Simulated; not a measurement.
# Li, PBE: a self-consistent calculation at fixed positions

Program: an electronic-structure code (development build), plane waves with its own PAW datasets. The system is an isolated atom, molecule or cluster in a periodic box.

## Input

Lengths are in Å, energies in eV and positions fractional. Keys for the starting density, mixing and convergence are left out.

```yaml
crystal:
  lattice:
    - [7.284278, 0.0, 0.0]
    - [0.0, 5.464167, 0.0]
    - [0.0, 0.0, 6.198862]
  atoms:
    - { symbol: Li, position: [0.987812, 0.777095, 0.772741] }
kpoints:
  mp_grid: { grid: [1, 1, 1], shift: [0.0, 0.0, 0.0] }
magnetization:
  spin_polarized: false
scf:
  occupations: { method: fermi_dirac }
  lower_state_search: "off"
hamiltonian:
  pseudopotentials: { kind: paw }
  xc: pbe
basis:
  ecutwfc: 420
```

## Result

- Free energy: -203.5744 eV per cell, -203.5744 eV per atom (its zero depends on the PAW datasets)
- Energy extrapolated to zero smearing: -203.5050 eV per cell
- Valence electrons: 3
- k-points at the start of the run: 1
- Spin: not polarised

Electrons near each atom are the smooth valence density's integral over a sphere (radii in Å: Li 1.40). The spheres may overlap, only waves up to 11 Å⁻¹ are summed, and the values aren't ionic charges.

| Atom | Electrons |
|---|---|
| Li 1 | 2.14 |

Long-wave Fourier components of the smooth valence density, as its integral over the cell times exp(-iG·r), in electrons:

| h k l | d, Å | Re | Im |
|---|---|---|---|
| 1 0 0 | 7.284 | 2.43 | 0.19 |
| 0 0 1 | 6.199 | 0.32 | 2.23 |
| 0 1 0 | 5.464 | 0.36 | 2.09 |
| 1 0 1 | 4.721 | 0.14 | 2.06 |
| 1 0 -1 | 4.721 | 0.45 | -2.02 |
| 1 1 0 | 4.371 | 0.19 | 1.98 |
| 1 -1 0 | 4.371 | 0.49 | -1.93 |
| 0 1 1 | 4.099 | -1.84 | 0.60 |
| 0 1 -1 | 4.099 | 1.94 | -0.05 |
| 2 0 0 | 3.642 | 1.90 | 0.29 |
| 1 1 1 | 3.572 | -1.81 | 0.44 |
| 1 1 -1 | 3.572 | 1.86 | 0.09 |
| 1 -1 1 | 3.572 | 1.86 | 0.19 |
| 1 -1 -1 | 3.572 | -1.73 | -0.71 |

This state isn't known to be the ground state.
